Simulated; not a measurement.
# AgO2Fe, PBE0: a self-consistent calculation at fixed positions

Program: an electronic-structure code (development build), plane waves with its own PAW datasets. The cell matches entry 4331398 of the Crystallography Open Database, at 1.015 times its volume per atom.

## Input

Lengths are in Å, energies in eV and positions fractional. Keys for the starting density, mixing and convergence are left out.

```yaml
crystal:
  lattice:
    - [3.054229, 0.0, 0.0]
    - [-1.527114, 2.645042, 0.0]
    - [-1.527114, 0.881677, 6.227517]
  atoms:
    - { symbol: Ag, position: [0.0, 0.0, 0.0] }
    - { symbol: O, position: [0.1112, 0.8888, 0.3336] }
    - { symbol: O, position: [0.8888, 0.1112, 0.6664] }
    - { symbol: Fe, position: [0.5, 0.5, 0.5], spin: 4.0 }
kpoints:
  mp_grid: { grid: [7, 7, 3], shift: [0, 0, 0] }
magnetization:
  spin_polarized: true
scf:
  occupations: { method: cold, width: 0.0787 }
hamiltonian:
  pseudopotentials: { kind: paw }
  xc: pbe0
basis:
  ecutwfc: 420
```

## Result

- Free energy: -13206.4646 eV per cell, -3301.6162 eV per atom (its zero depends on the PAW datasets)
- Energy extrapolated to zero smearing: -13206.4646 eV per cell
- Valence electrons: 47
- k-points at the start of the run: 44
- Spin: collinear
- Total spin moment of the cell: about 5.0 μB

Electrons near each atom are the smooth valence density's integral over a sphere (radii in Å: Ag 1.40, O 0.95, Fe 1.40). The spheres may overlap, only waves up to 11 Å⁻¹ are summed, and the values aren't ionic charges. The spin moments are the program's own, from other spheres that don't overlap.

| Atom | Electrons | Spin moment, μB |
|---|---|---|
| Ag 1 | 18.14 | 0.02 |
| O 2 | 5.75 | 0.29 |
| O 3 | 5.75 | 0.29 |
| Fe 4 | 15.61 | 4.07 |

Long-wave Fourier components of the smooth valence density, as its integral over the cell times exp(-iG·r), in electrons:

| h k l | d, Å | Re | Im |
|---|---|---|---|
| 0 0 1 | 6.228 | -3.00 | 0.00 |
| 0 0 2 | 3.114 | 19.8 | 0.00 |
| 0 1 0 | 2.619 | 7.31 | 0.00 |
| 1 0 0 | 2.619 | 7.31 | 0.00 |
| 1 -1 -1 | 2.619 | 7.31 | 0.00 |
| 0 1 1 | 2.545 | 22.5 | 0.00 |
| 1 0 -1 | 2.545 | 22.5 | 0.00 |
| 1 -1 0 | 2.545 | 22.5 | 0.00 |
| 0 1 -1 | 2.302 | 12.6 | 0.00 |
| 1 0 1 | 2.302 | 12.6 | 0.00 |
| 1 -1 -2 | 2.302 | 12.6 | 0.00 |
| 0 1 2 | 2.159 | -5.90 | 0.00 |
| 1 0 -2 | 2.159 | -5.90 | 0.00 |
| 1 -1 1 | 2.159 | -5.90 | 0.00 |

This state isn't known to be the ground state. A hybrid can settle in a wrong state on a partly filled d or f shell, so these values are doubtful.
